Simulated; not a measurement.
# Mn4In2Ge4, r2SCAN with spin-orbit coupling: a self-consistent calculation at fixed positions

Program: an electronic-structure code (development build), plane waves with its own PAW datasets. The cell is a known structure type with other elements put in, at an estimated volume. It was generated, and needn't be a real material.

## Input

Lengths are in Å, energies in eV and positions fractional. Keys for the starting density, mixing and convergence are left out.

```yaml
crystal:
  lattice:
    - [6.652083, 0.0, 0.0]
    - [0.0, 6.652083, 0.0]
    - [0.0, 0.0, 3.842583]
  atoms:
    - { symbol: Mn, position: [0.17864, 0.67864, 0.5] }
    - { symbol: Mn, position: [0.32136, 0.17864, 0.5] }
    - { symbol: Mn, position: [0.82136, 0.32136, 0.5] }
    - { symbol: Mn, position: [0.67864, 0.82136, 0.5] }
    - { symbol: In, position: [0.0, 0.0, 0.0] }
    - { symbol: In, position: [0.5, 0.5, 0.0] }
    - { symbol: Ge, position: [0.37987, 0.87987, 0.0] }
    - { symbol: Ge, position: [0.12013, 0.37987, 0.0] }
    - { symbol: Ge, position: [0.62013, 0.12013, 0.0] }
    - { symbol: Ge, position: [0.87987, 0.62013, 0.0] }
kpoints:
  mp_grid: { grid: [3, 3, 5], shift: [0.0, 0.0, 0.0] }
magnetization:
  noncollinear: true
  spin_orbit: true
scf:
  occupations: { method: fermi_dirac, width: 0.0668 }
hamiltonian:
  pseudopotentials: { kind: paw_fr }
  xc: r2scan
basis:
  ecutwfc: 500
```

## Result

- Free energy: -44005.7920 eV per cell, -4400.5792 eV per atom (its zero depends on the PAW datasets)
- Energy extrapolated to zero smearing: -44005.6512 eV per cell
- Valence electrons: 142
- k-points at the start of the run: 9
- Spin: spinor wavefunctions, with every site's spin moment under 0.01 μB

Electrons near each atom are the smooth valence density's integral over a sphere (radii in Å: Mn 1.40, In 1.40, Ge 1.40). The spheres may overlap, only waves up to 11 Å⁻¹ are summed, and the values aren't ionic charges.

| Atom | Electrons |
|---|---|
| Mn 1 | 14.16 |
| Mn 2 | 14.16 |
| Mn 3 | 14.16 |
| Mn 4 | 14.16 |
| In 5 | 11.57 |
| In 6 | 11.57 |
| Ge 7 | 13.26 |
| Ge 8 | 13.26 |
| Ge 9 | 13.26 |
| Ge 10 | 13.26 |

Long-wave Fourier components of the smooth valence density, as its integral over the cell times exp(-iG·r), in electrons:

| h k l | d, Å | Re | Im |
|---|---|---|---|
| 1 1 0 | 4.704 | -14.3 | 0.00 |
| 1 -1 0 | 4.704 | -14.3 | 0.00 |
| 0 0 1 | 3.843 | 14.5 | 0.00 |
| 0 2 0 | 3.326 | -8.77 | 0.00 |
| 2 0 0 | 3.326 | -8.77 | 0.00 |
| 1 1 1 | 2.976 | 2.26 | 0.00 |
| 1 1 -1 | 2.976 | 2.26 | 0.00 |
| 1 -1 1 | 2.976 | 2.26 | 0.00 |
| 1 -1 -1 | 2.976 | 2.26 | 0.00 |
| 1 2 0 | 2.975 | -2.82 | 0.00 |
| 1 -2 0 | 2.975 | 2.82 | 0.00 |
| 2 1 0 | 2.975 | 2.82 | 0.00 |
| 2 -1 0 | 2.975 | -2.82 | 0.00 |
| 0 2 1 | 2.515 | 37.7 | 0.00 |

A later search on this cell and these settings reached a lower state, so the state above isn't the ground state.
